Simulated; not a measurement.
# Mg4Pd4Eu4, a composed functional: a self-consistent calculation at fixed positions

Program: an electronic-structure code (development build), plane waves with its own PAW datasets. The cell is strained, with displaced atoms. It was generated, and needn't be a real material.

## Input

Lengths are in Å, energies in eV and positions fractional. Keys for the starting density, mixing and convergence are left out.

```yaml
crystal:
  lattice:
    - [7.719737, 0.087712, -0.021829]
    - [0.051227, 4.467417, -0.002203]
    - [-0.025085, -0.004334, 8.605169]
  atoms:
    - { symbol: Mg, position: [0.14722, 0.306882, 0.050748] }
    - { symbol: Mg, position: [0.400573, 0.816486, 0.544945] }
    - { symbol: Mg, position: [0.62271, 0.166211, 0.458966] }
    - { symbol: Mg, position: [0.8644, 0.733041, 0.979688] }
    - { symbol: Pd, position: [0.256819, 0.229986, 0.408432] }
    - { symbol: Pd, position: [0.213908, 0.750573, 0.865025] }
    - { symbol: Pd, position: [0.768741, 0.245972, 0.108622] }
    - { symbol: Pd, position: [0.739297, 0.805646, 0.621542] }
    - { symbol: Eu, position: [0.021787, 0.28828, 0.666417] }
    - { symbol: Eu, position: [0.526485, 0.80874, 0.167944] }
    - { symbol: Eu, position: [0.542623, 0.220874, 0.867002] }
    - { symbol: Eu, position: [0.988677, 0.723583, 0.308731] }
kpoints:
  mp_grid: { grid: [3, 4, 2], shift: [0.0, 0.0, 0.5] }
magnetization:
  spin_polarized: false
scf:
  occupations: { method: cold, width: 0.1082 }
hamiltonian:
  pseudopotentials: { kind: paw }
  xc: { exchange: r2scan, correlation: pbe }
basis:
  ecutwfc: 500
```

## Result

- Free energy: -70736.2329 eV per cell, -5894.6861 eV per atom (its zero depends on the PAW datasets)
- Energy extrapolated to zero smearing: -70736.2157 eV per cell
- Valence electrons: 180
- k-points at the start of the run: 12
- Spin: not polarised

Electrons near each atom are the smooth valence density's integral over a sphere (radii in Å: Mg 1.40, Pd 1.40, Eu 1.40). The spheres may overlap, only waves up to 11 Å⁻¹ are summed, and the values aren't ionic charges.

| Atom | Electrons |
|---|---|
| Mg 1 | 8.94 |
| Mg 2 | 9.08 |
| Mg 3 | 9.20 |
| Mg 4 | 9.13 |
| Pd 5 | 17.30 |
| Pd 6 | 17.23 |
| Pd 7 | 17.45 |
| Pd 8 | 17.33 |
| Eu 9 | 14.63 |
| Eu 10 | 14.72 |
| Eu 11 | 14.70 |
| Eu 12 | 14.65 |

Long-wave Fourier components of the smooth valence density, as its integral over the cell times exp(-iG·r), in electrons:

| h k l | d, Å | Re | Im |
|---|---|---|---|
| 0 0 1 | 8.605 | 2.73 | -0.04 |
| 1 0 0 | 7.718 | 1.96 | 6.49 |
| 1 0 -1 | 5.762 | -2.70 | 6.26 |
| 1 0 1 | 5.729 | 4.92 | 7.86 |
| 0 1 0 | 4.466 | 12.9 | -0.27 |
| 0 0 2 | 4.303 | 13.5 | -4.93 |
| 0 1 -1 | 3.966 | -5.28 | 0.14 |
| 0 1 1 | 3.963 | -13.8 | 0.32 |
| 1 1 0 | 3.905 | -22.4 | 8.92 |
| 2 0 0 | 3.859 | -10.4 | -14.9 |
| 1 -1 0 | 3.828 | -15.2 | 5.70 |
| 1 0 -2 | 3.767 | -47.8 | 2.40 |
| 1 0 2 | 3.749 | 29.8 | -2.51 |
| 1 1 -1 | 3.561 | 24.2 | -0.19 |

This state isn't known to be the ground state.
